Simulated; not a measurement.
# Au4P8Ba2, PBE: a self-consistent calculation at fixed positions

Program: an electronic-structure code (development build), plane waves with its own PAW datasets. The cell is a crystal's, with a point defect. It was generated, and needn't be a real material.

## Input

Lengths are in Å, energies in eV and positions fractional. Keys for the starting density, mixing and convergence are left out.

```yaml
crystal:
  lattice:
    - [-3.28256, 4.393882, -0.001866]
    - [3.311711, 0.016828, 10.870589]
    - [3.284345, 4.395194, 0.014995]
  atoms:
    - { symbol: Au, position: [0.281663, 0.576021, 0.980174] }
    - { symbol: Au, position: [0.953236, 0.928178, 0.288755] }
    - { symbol: P, position: [0.713577, 0.417154, 0.051088] }
    - { symbol: Au, position: [0.052427, 0.073153, 0.7303] }
    - { symbol: Ba, position: [0.122828, 0.254791, 0.143457] }
    - { symbol: Ba, position: [0.87735, 0.749155, 0.845539] }
    - { symbol: Au, position: [0.122342, 0.58826, 0.377169] }
    - { symbol: P, position: [0.497359, 0.593059, 0.508896] }
    - { symbol: P, position: [0.505208, 0.912359, 0.468896] }
    - { symbol: P, position: [0.382099, 0.90584, 0.154527] }
    - { symbol: P, position: [0.855005, 0.400048, 0.59804] }
    - { symbol: P, position: [0.506463, 0.410156, 0.486567] }
    - { symbol: P, position: [0.484003, 0.083577, 0.546947] }
    - { symbol: P, position: [0.581828, 0.095454, 0.896975] }
kpoints:
  mp_grid: { grid: [4, 2, 4], shift: [0.5, 0.0, 0.5] }
magnetization:
  spin_polarized: true
scf:
  occupations: { method: fermi_dirac, width: 0.1459 }
hamiltonian:
  pseudopotentials: { kind: paw }
  xc: pbe
total_charge: -1
basis:
  ecutwfc: 420
```

## Result

- Free energy: -70532.8754 eV per cell, -5038.0625 eV per atom (its zero depends on the PAW datasets)
- Energy extrapolated to zero smearing: -70532.7287 eV per cell
- Valence electrons: 137
- k-points at the start of the run: 16
- Spin: collinear, with every site's spin moment under 0.01 μB

Electrons near each atom are the smooth valence density's integral over a sphere (radii in Å: Au 1.40, P 1.39, Ba 1.40). The spheres may overlap, only waves up to 11 Å⁻¹ are summed, and the values aren't ionic charges.

| Atom | Electrons |
|---|---|
| Au 1 | 18.35 |
| Au 2 | 18.07 |
| P 3 | 4.46 |
| Au 4 | 18.00 |
| Ba 5 | 7.38 |
| Ba 6 | 7.37 |
| Au 7 | 18.51 |
| P 8 | 4.81 |
| P 9 | 5.22 |
| P 10 | 5.04 |
| P 11 | 4.78 |
| P 12 | 4.90 |
| P 13 | 5.13 |
| P 14 | 4.74 |

Long-wave Fourier components of the smooth valence density, as its integral over the cell times exp(-iG·r), in electrons:

| h k l | d, Å | Re | Im |
|---|---|---|---|
| 0 1 0 | 10.862 | 0.74 | 13.0 |
| 0 2 0 | 5.431 | 34.9 | -20.9 |
| 0 1 1 | 5.121 | 5.80 | 6.54 |
| 1 -1 0 | 5.115 | 9.05 | 13.0 |
| 1 0 0 | 5.109 | 29.4 | -21.7 |
| 0 0 1 | 5.107 | -2.12 | -8.13 |
| 1 0 1 | 4.394 | -10.2 | -12.9 |
| 0 2 1 | 4.269 | 11.3 | -8.11 |
| 1 -2 0 | 4.260 | 35.5 | -5.82 |
| 1 1 0 | 4.251 | 18.8 | 19.5 |
| 0 1 -1 | 4.245 | -18.1 | -7.07 |
| 1 1 1 | 4.078 | 22.7 | 3.20 |
| 1 -1 1 | 4.069 | 5.00 | 18.7 |
| 0 3 0 | 3.621 | 5.60 | 22.0 |

This state isn't known to be the ground state.
